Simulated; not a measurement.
# O8B4S2La2, a composed functional: a self-consistent calculation at fixed positions

Program: an electronic-structure code (development build), plane waves with its own PAW datasets. The cell is a known structure type with other elements put in, at an estimated volume, with no exact symmetry. It was generated, and needn't be a real material.

## Input

Lengths are in Å, energies in eV and positions fractional. Keys for the starting density, mixing and convergence are left out.

```yaml
crystal:
  lattice:
    - [4.26391629, 0.06552979, 0.00663057]
    - [2.14549237, 6.34790356, -0.00979269]
    - [0.14020734, 1.1387259, 8.14118467]
  atoms:
    - { symbol: O, position: [0.53962, 0.637131, 0.189303] }
    - { symbol: O, position: [0.506853, 0.362821, 0.814102] }
    - { symbol: B, position: [0.440015, 0.428219, 0.162828] }
    - { symbol: B, position: [0.492296, 0.591184, 0.797245] }
    - { symbol: O, position: [0.65262, 0.225863, 0.213484] }
    - { symbol: O, position: [0.3638, 0.777925, 0.80074] }
    - { symbol: B, position: [0.848893, 0.641344, 0.154393] }
    - { symbol: B, position: [0.171993, 0.359089, 0.853051] }
    - { symbol: O, position: [0.113838, 0.464094, 0.167926] }
    - { symbol: O, position: [0.875747, 0.539931, 0.804064] }
    - { symbol: O, position: [0.835999, 0.872238, 0.086332] }
    - { symbol: O, position: [0.16947, 0.157479, 0.922989] }
    - { symbol: S, position: [0.86553, 0.806537, 0.460125] }
    - { symbol: S, position: [0.108443, 0.190474, 0.538901] }
    - { symbol: La, position: [0.22059, 0.023625, 0.230513] }
    - { symbol: La, position: [0.782009, 0.986293, 0.75571] }
kpoints:
  mp_grid: { grid: [5, 3, 3], shift: [0.0, 0.0, 0.5] }
magnetization:
  spin_polarized: true
scf:
  occupations: { method: cold, width: 0.0461 }
hamiltonian:
  pseudopotentials: { kind: paw }
  xc:
    exchange: { pbe: { weight: 1.0, kappa: 1.283, mu: 0.2469 } }
    correlation: { pbe: 1.0 }
basis:
  ecutwfc: 420
```

## Result

- Free energy: -19608.1867 eV per cell, -1225.5117 eV per atom (its zero depends on the PAW datasets)
- Energy extrapolated to zero smearing: -19608.1864 eV per cell
- Valence electrons: 94
- k-points at the start of the run: 23
- Spin: collinear
- Total spin moment of the cell: about 2.0 μB

Electrons near each atom are the smooth valence density's integral over a sphere (radii in Å: O 0.95, B 1.15, S 1.32, La 1.40). The spheres may overlap, only waves up to 11 Å⁻¹ are summed, and the values aren't ionic charges. The spin moments are the program's own, from other spheres that don't overlap.

| Atom | Electrons | Spin moment, μB |
|---|---|---|
| O 1 | 5.93 | 0.01 |
| O 2 | 5.91 | 0.01 |
| B 3 | 4.77 | 0.00 |
| B 4 | 5.24 | 0.00 |
| O 5 | 5.87 | 0.01 |
| O 6 | 6.06 | 0.01 |
| B 7 | 5.02 | 0.00 |
| B 8 | 4.65 | 0.00 |
| O 9 | 6.13 | 0.00 |
| O 10 | 5.89 | 0.03 |
| O 11 | 5.71 | 0.04 |
| O 12 | 5.83 | 0.02 |
| S 13 | 5.15 | 0.74 |
| S 14 | 5.19 | 0.66 |
| La 15 | 8.16 | 0.01 |
| La 16 | 8.16 | 0.01 |

Long-wave Fourier components of the smooth valence density, as its integral over the cell times exp(-iG·r), in electrons:

| h k l | d, Å | Re | Im |
|---|---|---|---|
| 0 0 1 | 8.143 | 18.6 | 0.16 |
| 0 1 0 | 6.255 | 3.86 | -0.81 |
| 0 1 1 | 5.323 | -5.50 | -1.55 |
| 0 1 -1 | 4.663 | -5.38 | 0.03 |
| 0 0 2 | 4.072 | -25.7 | -2.01 |
| 1 1 0 | 4.054 | -2.76 | -0.84 |
| 1 0 0 | 4.017 | 2.68 | 1.67 |
| 1 1 1 | 3.722 | -0.19 | 0.93 |
| 0 1 2 | 3.647 | 9.89 | -1.08 |
| 1 0 -1 | 3.641 | -2.05 | -0.91 |
| 1 0 1 | 3.566 | -3.56 | -2.20 |
| 1 1 -1 | 3.543 | -2.25 | -0.71 |
| 0 1 -2 | 3.218 | 3.89 | -0.73 |
| 0 2 0 | 3.128 | 0.74 | -0.40 |

This state isn't known to be the ground state.
